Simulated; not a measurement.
# VF6Cs2Tl, r2SCAN: a self-consistent calculation at fixed positions

Program: an electronic-structure code (development build), plane waves with its own PAW datasets. The cell is a slab in vacuum. It was generated, and needn't be a real material.

## Input

Lengths are in Å, energies in eV and positions fractional. Keys for the starting density, mixing and convergence are left out.

```yaml
crystal:
  lattice:
    - [6.489961, 0.0, 0.0]
    - [3.21011, -5.699686, 0.0]
    - [0.0, 0.0, 16.953123]
  atoms:
    - { symbol: V, position: [0.277471, 0.294068, 0.279652] }
    - { symbol: F, position: [0.836472, 0.232113, 0.033374] }
    - { symbol: F, position: [0.441406, 0.452295, 0.211233] }
    - { symbol: F, position: [0.419067, 0.021246, 0.216336] }
    - { symbol: F, position: [0.862071, 0.807188, 0.036714] }
    - { symbol: F, position: [0.23587, 0.817286, 0.032363] }
    - { symbol: F, position: [0.033892, 0.423016, 0.211576] }
    - { symbol: Cs, position: [0.281309, 0.288083, 0.046604] }
    - { symbol: Cs, position: [0.973686, 0.952968, 0.201666] }
    - { symbol: Tl, position: [0.633645, 0.621118, 0.125154] }
kpoints:
  mp_grid: { grid: [3, 3, 1], shift: [0.5, 0.0, 0.0] }
magnetization:
  spin_polarized: false
scf:
  occupations: { method: fermi_dirac, width: 0.0121 }
  lower_state_search: "off"
hamiltonian:
  pseudopotentials: { kind: paw }
  xc: r2scan
basis:
  ecutwfc: 500
```

## Result

- Free energy: -30605.9089 eV per cell, -3060.5909 eV per atom (its zero depends on the PAW datasets)
- Energy extrapolated to zero smearing: -30605.9052 eV per cell
- Valence electrons: 86
- k-points at the start of the run: 5
- Spin: not polarised

Electrons near each atom are the smooth valence density's integral over a sphere (radii in Å: V 1.40, F 0.96, Cs 1.40, Tl 1.40). The spheres may overlap, only waves up to 11 Å⁻¹ are summed, and the values aren't ionic charges.

| Atom | Electrons |
|---|---|
| V 1 | 12.38 |
| F 2 | 6.58 |
| F 3 | 6.67 |
| F 4 | 6.71 |
| F 5 | 6.56 |
| F 6 | 6.56 |
| F 7 | 6.74 |
| Cs 8 | 6.67 |
| Cs 9 | 6.67 |
| Tl 10 | 11.08 |

Long-wave Fourier components of the smooth valence density, as its integral over the cell times exp(-iG·r), in electrons:

| h k l | d, Å | Re | Im |
|---|---|---|---|
| 0 0 1 | 16.953 | 43.1 | -56.7 |
| 0 0 2 | 8.477 | -10.3 | -33.9 |
| 0 1 0 | 5.700 | -5.84 | -7.78 |
| 1 0 0 | 5.655 | -0.96 | -10.9 |
| 0 0 3 | 5.651 | 0.66 | 4.12 |
| 1 1 0 | 5.625 | -8.30 | 0.35 |
| 0 1 1 | 5.402 | -9.84 | 13.3 |
| 0 1 -1 | 5.402 | 9.56 | -1.23 |
| 1 0 1 | 5.364 | -8.48 | 9.38 |
| 1 0 -1 | 5.364 | 14.8 | -0.38 |
| 1 1 1 | 5.339 | 6.23 | 7.62 |
| 1 1 -1 | 5.339 | 4.69 | -15.4 |
| 0 1 2 | 4.730 | 15.1 | 17.8 |
| 0 1 -2 | 4.730 | -0.85 | 9.31 |

This state isn't known to be the ground state.
